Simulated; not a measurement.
# Ga4Y2, a composed functional: a self-consistent calculation at fixed positions

Program: an electronic-structure code (development build), plane waves with its own PAW datasets. The cell is strained, with displaced atoms. It was generated, and needn't be a real material.

## Input

Lengths are in Å, energies in eV and positions fractional. Keys for the starting density, mixing and convergence are left out.

```yaml
crystal:
  lattice:
    - [2.064854, 3.570009, 0.021744]
    - [-2.062016, 3.592888, 4.077763]
    - [2.050083, -3.536964, 4.022055]
  atoms:
    - { symbol: Ga, position: [0.349196, 0.392155, 0.087954] }
    - { symbol: Ga, position: [0.365191, 0.928851, 0.60085] }
    - { symbol: Ga, position: [0.666255, 0.06995, 0.439818] }
    - { symbol: Ga, position: [0.674723, 0.565546, 0.931022] }
    - { symbol: "Y", position: [0.993923, 0.01892, 0.023966] }
    - { symbol: "Y", position: [0.020249, 0.482693, 0.494071] }
kpoints:
  mp_grid: { grid: [3, 2, 2], shift: [0, 0, 0] }
magnetization:
  spin_polarized: false
scf:
  occupations: { method: fermi_dirac, width: 0.0623 }
hamiltonian:
  pseudopotentials: { kind: paw }
  xc: { exchange: pbe, correlation: pbe, exx: { coeff: 0.078 } }
basis:
  ecutwfc: 420
```

## Result

The hybrid ran on the mesh above. Its free energy and density were then corrected to a 5×4×4 mesh, by adding the change that a PBE run showed between the two meshes.

- Free energy: -22834.7040 eV per cell, -3805.7840 eV per atom (its zero depends on the PAW datasets)
- Valence electrons: 74
- k-points at the start of the run: 8
- Spin: not polarised

Electrons near each atom are the smooth valence density's integral over a sphere (radii in Å: Ga 1.40, Y 1.40). The spheres may overlap, only waves up to 11 Å⁻¹ are summed, and the values aren't ionic charges.

| Atom | Electrons |
|---|---|
| Ga 1 | 12.40 |
| Ga 2 | 12.45 |
| Ga 3 | 12.51 |
| Ga 4 | 12.30 |
| Y 5 | 8.91 |
| Y 6 | 8.91 |

Long-wave Fourier components of the smooth valence density, as its integral over the cell times exp(-iG·r), in electrons:

| h k l | d, Å | Re | Im |
|---|---|---|---|
| 0 1 0 | 5.377 | 1.27 | -4.45 |
| 0 0 1 | 5.326 | 0.19 | -0.23 |
| 0 1 1 | 4.050 | -27.9 | 0.20 |
| 1 1 0 | 3.691 | -3.61 | -0.05 |
| 1 0 -1 | 3.659 | 1.27 | 2.35 |
| 1 0 0 | 3.572 | -9.54 | 1.39 |
| 1 1 -1 | 3.567 | -3.20 | -1.23 |
| 0 1 -1 | 3.564 | -9.00 | -2.83 |
| 1 2 0 | 2.695 | 22.0 | 0.78 |
| 0 2 0 | 2.688 | 27.2 | 2.07 |
| 1 1 1 | 2.685 | 27.6 | -3.35 |
| 1 -1 -1 | 2.673 | 27.1 | -1.04 |
| 0 0 2 | 2.663 | 26.7 | -4.39 |
| 1 0 -2 | 2.659 | 22.0 | 1.91 |

This state isn't known to be the ground state.
